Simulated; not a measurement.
# YO6Ba2Nb, r2SCAN: a self-consistent calculation at fixed positions

Program: an electronic-structure code (development build), plane waves with its own PAW datasets. The cell is disordered. It was generated, and needn't be a real material.

## Input

Lengths are in Å, energies in eV and positions fractional. Keys for the starting density, mixing and convergence are left out.

```yaml
crystal:
  lattice:
    - [5.153377, -0.495651, 0.753537]
    - [1.037015, 5.634641, -1.11068]
    - [0.679337, -1.333144, 6.008395]
  atoms:
    - { symbol: "Y", position: [0.34281, 0.249557, 0.446952] }
    - { symbol: O, position: [0.946873, 0.582164, 0.696863] }
    - { symbol: O, position: [0.990741, 0.547173, 0.306468] }
    - { symbol: O, position: [0.957486, 0.892356, 0.768607] }
    - { symbol: O, position: [0.298461, 0.707255, 0.158251] }
    - { symbol: O, position: [0.274695, 0.372856, 0.886097] }
    - { symbol: O, position: [0.079869, 0.658501, 0.990651] }
    - { symbol: Ba, position: [0.466642, 0.816681, 0.758845] }
    - { symbol: Ba, position: [0.72926, 0.364263, 0.983164] }
    - { symbol: Nb, position: [0.885072, 0.963922, 0.374377] }
kpoints:
  mp_grid: { grid: [4, 4, 4], shift: [0.5, 0.0, 0.0] }
magnetization:
  spin_polarized: false
scf:
  occupations: { method: fermi_dirac }
  lower_state_search: "off"
hamiltonian:
  pseudopotentials: { kind: paw }
  xc: r2scan
basis:
  ecutwfc: 500
```

## Result

- Free energy: -23751.5970 eV per cell, -2375.1597 eV per atom (its zero depends on the PAW datasets)
- Energy extrapolated to zero smearing: -23751.4764 eV per cell
- Valence electrons: 80
- k-points at the start of the run: 32
- Spin: not polarised

Electrons near each atom are the smooth valence density's integral over a sphere (radii in Å: Y 1.40, O 0.95, Ba 1.40, Nb 1.40). The spheres may overlap, only waves up to 11 Å⁻¹ are summed, and the values aren't ionic charges.

| Atom | Electrons |
|---|---|
| Y 1 | 8.88 |
| O 2 | 5.49 |
| O 3 | 5.47 |
| O 4 | 5.51 |
| O 5 | 5.52 |
| O 6 | 5.54 |
| O 7 | 5.53 |
| Ba 8 | 7.46 |
| Ba 9 | 7.49 |
| Nb 10 | 11.14 |

Long-wave Fourier components of the smooth valence density, as the integral over the cell of the density times exp(-iG·r), in electrons:

| h k l | d, Å | Re | Im |
|---|---|---|---|
| 0 0 1 | 5.458 | 1.58 | 2.39 |
| 0 1 0 | 5.331 | -5.75 | 8.78 |
| 1 0 0 | 4.962 | 14.0 | -4.51 |
| 0 1 -1 | 4.938 | -9.64 | 6.26 |
| 1 0 1 | 4.423 | -2.33 | -6.12 |
| 1 1 0 | 3.998 | -2.87 | 17.7 |
| 1 -1 1 | 3.732 | -11.1 | 2.10 |
| 1 -1 0 | 3.352 | -1.09 | -3.40 |
| 1 1 -1 | 3.307 | 5.55 | 2.31 |
| 0 1 1 | 3.219 | -11.6 | 3.40 |
| 1 0 -1 | 3.207 | -1.06 | -1.92 |
| 1 1 1 | 3.149 | 10.7 | -7.13 |
| 0 1 -2 | 2.962 | -11.3 | -18.0 |
| 0 2 -1 | 2.901 | 2.46 | 4.43 |

This state isn't known to be the ground state.
